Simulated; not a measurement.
# LaRbO2, a composed functional: a self-consistent calculation at fixed positions

Program: an electronic-structure code (development build), plane waves with its own PAW datasets. The cell is a known structure type with other elements put in, at an estimated volume, with no exact symmetry. It was generated, and needn't be a real material.

## Input

Lengths are in Å, energies in eV and positions fractional. Keys for the starting density, mixing and convergence are left out.

```yaml
crystal:
  lattice:
    - [3.69767998, -0.00654867, 0.05900613]
    - [-1.8545115, 3.13975124, 0.01609932]
    - [0.1070948, -1.99878452, 6.60919802]
  atoms:
    - { symbol: La, position: [0.540921, 0.01038, 0.493861] }
    - { symbol: Rb, position: [0.978152, 0.021903, 0.981509] }
    - { symbol: O, position: [0.272602, 0.44592, 0.658431] }
    - { symbol: O, position: [0.725346, 0.526049, 0.336029] }
kpoints:
  mp_grid: { grid: [6, 6, 3], shift: [0.5, 0.0, 0.5] }
magnetization:
  spin_polarized: false
scf:
  occupations: { method: fermi_dirac, width: 0.0932 }
  lower_state_search: "off"
hamiltonian:
  pseudopotentials: { kind: paw }
  xc: { exchange: { slater: 0.68, pbe: 0.32 }, correlation: pbe }
basis:
  ecutwfc: 420
```

## Result

- Free energy: -10373.2415 eV per cell, -2593.3104 eV per atom (its zero depends on the PAW datasets)
- Energy extrapolated to zero smearing: -10373.2415 eV per cell
- Valence electrons: 32
- k-points at the start of the run: 54
- Spin: not polarised

Electrons near each atom are the smooth valence density's integral over a sphere (radii in Å: La 1.40, Rb 1.40, O 0.95). The spheres may overlap, only waves up to 11 Å⁻¹ are summed, and the values aren't ionic charges.

| Atom | Electrons |
|---|---|
| La 1 | 8.52 |
| Rb 2 | 7.47 |
| O 3 | 5.62 |
| O 4 | 5.64 |

Long-wave Fourier components of the smooth valence density, as the integral over the cell of the density times exp(-iG·r), in electrons:

| h k l | d, Å | Re | Im |
|---|---|---|---|
| 0 0 1 | 6.635 | -7.56 | 0.42 |
| 0 0 2 | 3.317 | 4.97 | 1.27 |
| 1 0 0 | 3.159 | -1.29 | 1.73 |
| 1 -1 0 | 3.144 | 3.60 | 1.75 |
| 0 1 -1 | 3.084 | 2.73 | -0.44 |
| 1 -1 1 | 3.049 | -1.00 | 1.56 |
| 0 1 0 | 3.015 | -0.55 | -1.63 |
| 1 0 -1 | 2.992 | 1.10 | -1.02 |
| 1 0 1 | 2.731 | 14.8 | 0.34 |
| 1 -1 -1 | 2.670 | 11.5 | -0.67 |
| 0 1 -2 | 2.619 | 11.7 | -1.39 |
| 1 -1 2 | 2.505 | 4.98 | 1.61 |
| 0 1 1 | 2.498 | 5.84 | 0.59 |
| 1 0 -2 | 2.435 | 7.62 | 0.41 |

This state isn't known to be the ground state.
